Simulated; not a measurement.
# NiSnF6, r2SCAN: a self-consistent calculation at fixed positions

Program: an electronic-structure code (development build), plane waves with its own PAW datasets. The cell is strained, with displaced atoms. It was generated, and needn't be a real material.

## Input

Lengths are in Å, energies in eV and positions fractional. Keys for the starting density, mixing and convergence are left out.

```yaml
crystal:
  lattice:
    - [2.614782, 4.502018, -0.002231]
    - [-2.571698, 4.477143, -0.001058]
    - [-2.587103, 1.482395, 4.65091]
  atoms:
    - { symbol: Ni, position: [0.498192, 0.020708, 0.492354] }
    - { symbol: Sn, position: [0.964727, 0.026675, 0.986314] }
    - { symbol: F, position: [0.406005, 0.576439, 0.20209] }
    - { symbol: F, position: [0.012476, 0.173016, 0.261419] }
    - { symbol: F, position: [0.793341, 0.800343, 0.228344] }
    - { symbol: F, position: [0.587326, 0.424676, 0.781791] }
    - { symbol: F, position: [0.994452, 0.77898, 0.763844] }
    - { symbol: F, position: [0.178579, 0.23057, 0.72841] }
kpoints:
  mp_grid: { grid: [4, 5, 4], shift: [0.5, 0.5, 0.0] }
magnetization:
  spin_polarized: true
scf:
  occupations: { method: fermi_dirac }
hamiltonian:
  pseudopotentials: { kind: paw }
  xc: r2scan
basis:
  ecutwfc: 500
```

## Result

- Free energy: -16742.2287 eV per cell, -2092.7786 eV per atom (its zero depends on the PAW datasets)
- Energy extrapolated to zero smearing: -16742.2287 eV per cell
- Valence electrons: 74
- k-points at the start of the run: 40
- Spin: collinear
- Total spin moment of the cell: about 2.0 μB

Electrons near each atom are the smooth valence density's integral over a sphere (radii in Å: Ni 1.38, Sn 1.40, F 0.96). The spheres may overlap, only waves up to 11 Å⁻¹ are summed, and the values aren't ionic charges. The spin moments are the program's own, from other spheres that don't overlap.

| Atom | Electrons | Spin moment, μB |
|---|---|---|
| Ni 1 | 16.37 | 1.79 |
| Sn 2 | 13.09 | 0.00 |
| F 3 | 6.70 | 0.04 |
| F 4 | 6.70 | 0.03 |
| F 5 | 6.77 | 0.02 |
| F 6 | 6.83 | 0.01 |
| F 7 | 6.68 | 0.04 |
| F 8 | 6.71 | 0.03 |

Long-wave Fourier components of the smooth valence density, as the integral over the cell of the density times exp(-iG·r), in electrons:

| h k l | d, Å | Re | Im |
|---|---|---|---|
| 0 0 1 | 4.651 | -1.68 | 0.28 |
| 1 0 0 | 4.290 | 1.18 | 1.89 |
| 1 1 0 | 4.275 | 0.47 | 3.08 |
| 0 1 1 | 4.259 | -1.78 | 0.22 |
| 1 0 -1 | 3.789 | 16.9 | 1.20 |
| 1 1 1 | 3.774 | 22.6 | 0.79 |
| 0 1 0 | 3.765 | 19.3 | -3.05 |
| 1 0 1 | 2.758 | 21.3 | 4.72 |
| 1 1 -1 | 2.755 | 25.9 | 0.49 |
| 0 1 2 | 2.751 | 24.8 | 0.25 |
| 2 1 0 | 2.603 | 5.34 | -0.12 |
| 1 -1 -1 | 2.593 | 4.10 | 4.40 |
| 1 2 1 | 2.582 | 7.93 | -3.98 |
| 1 0 -2 | 2.374 | -8.51 | -0.08 |

This state isn't known to be the ground state.
